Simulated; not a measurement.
# KAg4Sb2, a composed functional: a self-consistent calculation at fixed positions

Program: an electronic-structure code (development build), plane waves with its own PAW datasets. The cell is a known structure type with other elements put in, at an estimated volume. It was generated, and needn't be a real material.

## Input

Lengths are in Å, energies in eV and positions fractional. Keys for the starting density, mixing and convergence are left out.

```yaml
crystal:
  lattice:
    - [4.781821, 0.0, 0.0]
    - [-2.390911, 4.141182, 0.0]
    - [0.0, -2.760785, 8.415901]
  atoms:
    - { symbol: K, position: [0.0, 0.0, 0.0] }
    - { symbol: Ag, position: [0.14193, 0.28386, 0.42579] }
    - { symbol: Ag, position: [0.85807, 0.71614, 0.57421] }
    - { symbol: Ag, position: [0.43502, 0.87004, 0.30506] }
    - { symbol: Ag, position: [0.56498, 0.12996, 0.69494] }
    - { symbol: Sb, position: [0.25457, 0.50914, 0.76371] }
    - { symbol: Sb, position: [0.74543, 0.49086, 0.23629] }
kpoints:
  mp_grid: { grid: [3, 3, 1], shift: [0, 0, 0] }
magnetization:
  spin_polarized: false
scf:
  occupations: { method: fermi_dirac }
hamiltonian:
  pseudopotentials: { kind: paw }
  xc:
    exchange: hjs_pbesol
    correlation: pbesol
    exx: { coeff: 0.292, omega: 0.162 }
basis:
  ecutwfc: 420
```

## Result

The hybrid ran on the mesh above. Its free energy and density were then corrected to a 5×5×2 mesh, by adding the change that a PBEsol run showed between the two meshes.

- Free energy: -44591.3341 eV per cell, -6370.1906 eV per atom (its zero depends on the PAW datasets)
- Valence electrons: 115
- k-points at the start of the run: 4
- Spin: not polarised

Electrons near each atom are the smooth valence density's integral over a sphere (radii in Å: K 1.40, Ag 1.40, Sb 1.40). The spheres may overlap, only waves up to 11 Å⁻¹ are summed, and the values aren't ionic charges.

| Atom | Electrons |
|---|---|
| K 1 | 7.88 |
| Ag 2 | 18.02 |
| Ag 3 | 18.02 |
| Ag 4 | 18.08 |
| Ag 5 | 18.08 |
| Sb 6 | 13.11 |
| Sb 7 | 13.11 |

Long-wave Fourier components of the smooth valence density, as its integral over the cell times exp(-iG·r), in electrons:

| h k l | d, Å | Re | Im |
|---|---|---|---|
| 0 0 1 | 8.416 | -33.6 | 0.00 |
| 0 0 2 | 4.208 | -20.9 | 0.00 |
| 1 0 0 | 4.087 | -3.06 | 0.00 |
| 0 1 -1 | 4.087 | -3.06 | 0.00 |
| 1 -1 0 | 4.087 | -3.06 | 0.00 |
| 1 0 -1 | 3.935 | -1.32 | 0.00 |
| 1 -1 1 | 3.935 | -1.32 | 0.00 |
| 0 1 0 | 3.935 | -1.31 | 0.00 |
| 0 1 -2 | 3.462 | -1.72 | 0.00 |
| 1 0 1 | 3.462 | -1.71 | 0.00 |
| 1 -1 -1 | 3.462 | -1.71 | 0.00 |
| 0 1 1 | 3.202 | 7.98 | 0.00 |
| 1 0 -2 | 3.202 | 7.97 | 0.00 |
| 1 -1 2 | 3.202 | 7.97 | 0.00 |

This state isn't known to be the ground state.
